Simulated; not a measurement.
# Ba2Br2F2, PBE: a self-consistent calculation at fixed positions

Program: an electronic-structure code (development build), plane waves with its own PAW datasets. The cell is a slab in vacuum. It was generated, and needn't be a real material.

## Input

Lengths are in Å, energies in eV and positions fractional. Keys for the starting density, mixing and convergence are left out.

```yaml
crystal:
  lattice:
    - [4.553429, 0.0, 0.0]
    - [0.012694, -7.405866, 0.0]
    - [0.0, 0.0, 18.76508042]
  atoms:
    - { symbol: Ba, position: [0.251542, 0.211943, 0.54100943] }
    - { symbol: Ba, position: [0.734065, 0.795745, 0.43388086] }
    - { symbol: Br, position: [0.242169, 0.636476, 0.54851888] }
    - { symbol: Br, position: [0.745181, 0.385013, 0.43670719] }
    - { symbol: F, position: [0.722478, 0.006776, 0.56732722] }
    - { symbol: F, position: [0.195549, 0.998305, 0.43267279] }
kpoints:
  mp_grid: { grid: [4, 3, 1], shift: [0.0, 0.0, 0.0] }
magnetization:
  spin_polarized: false
scf:
  occupations: { method: fermi_dirac }
hamiltonian:
  pseudopotentials: { kind: paw }
  xc: pbe
basis:
  ecutwfc: 420
efield:
  axis: 3
  dipole_correction: true
```

## Result

- Free energy: -19093.2559 eV per cell, -3182.2093 eV per atom (its zero depends on the PAW datasets)
- Energy extrapolated to zero smearing: -19093.2559 eV per cell
- Valence electrons: 48
- k-points at the start of the run: 7
- Spin: not polarised

Electrons near each atom are the smooth valence density's integral over a sphere (radii in Å: Ba 1.40, Br 1.40, F 0.96). The spheres may overlap, only waves up to 11 Å⁻¹ are summed, and the values aren't ionic charges.

| Atom | Electrons |
|---|---|
| Ba 1 | 7.33 |
| Ba 2 | 7.32 |
| Br 3 | 6.10 |
| Br 4 | 6.13 |
| F 5 | 6.64 |
| F 6 | 6.68 |

Long-wave Fourier components of the smooth valence density, as the integral over the cell of the density times exp(-iG·r), in electrons:

| h k l | d, Å | Re | Im |
|---|---|---|---|
| 0 0 1 | 18.765 | -43.8 | -1.97 |
| 0 0 2 | 9.383 | 32.6 | 3.00 |
| 0 1 0 | 7.406 | 9.13 | 0.26 |
| 0 1 1 | 6.889 | -6.45 | 0.20 |
| 0 1 -1 | 6.889 | -10.0 | -0.23 |
| 0 0 3 | 6.255 | -17.5 | -2.66 |
| 0 1 2 | 5.813 | 2.51 | -0.92 |
| 0 1 -2 | 5.813 | 8.81 | -0.26 |
| 0 1 3 | 4.779 | 1.85 | 1.62 |
| 0 1 -3 | 4.779 | -5.83 | 1.00 |
| 0 0 4 | 4.691 | 2.64 | 1.16 |
| 1 0 0 | 4.553 | 0.51 | 0.27 |
| 1 0 1 | 4.425 | 1.39 | -0.80 |
| 1 0 -1 | 4.425 | -2.34 | 1.23 |

This state isn't known to be the ground state.
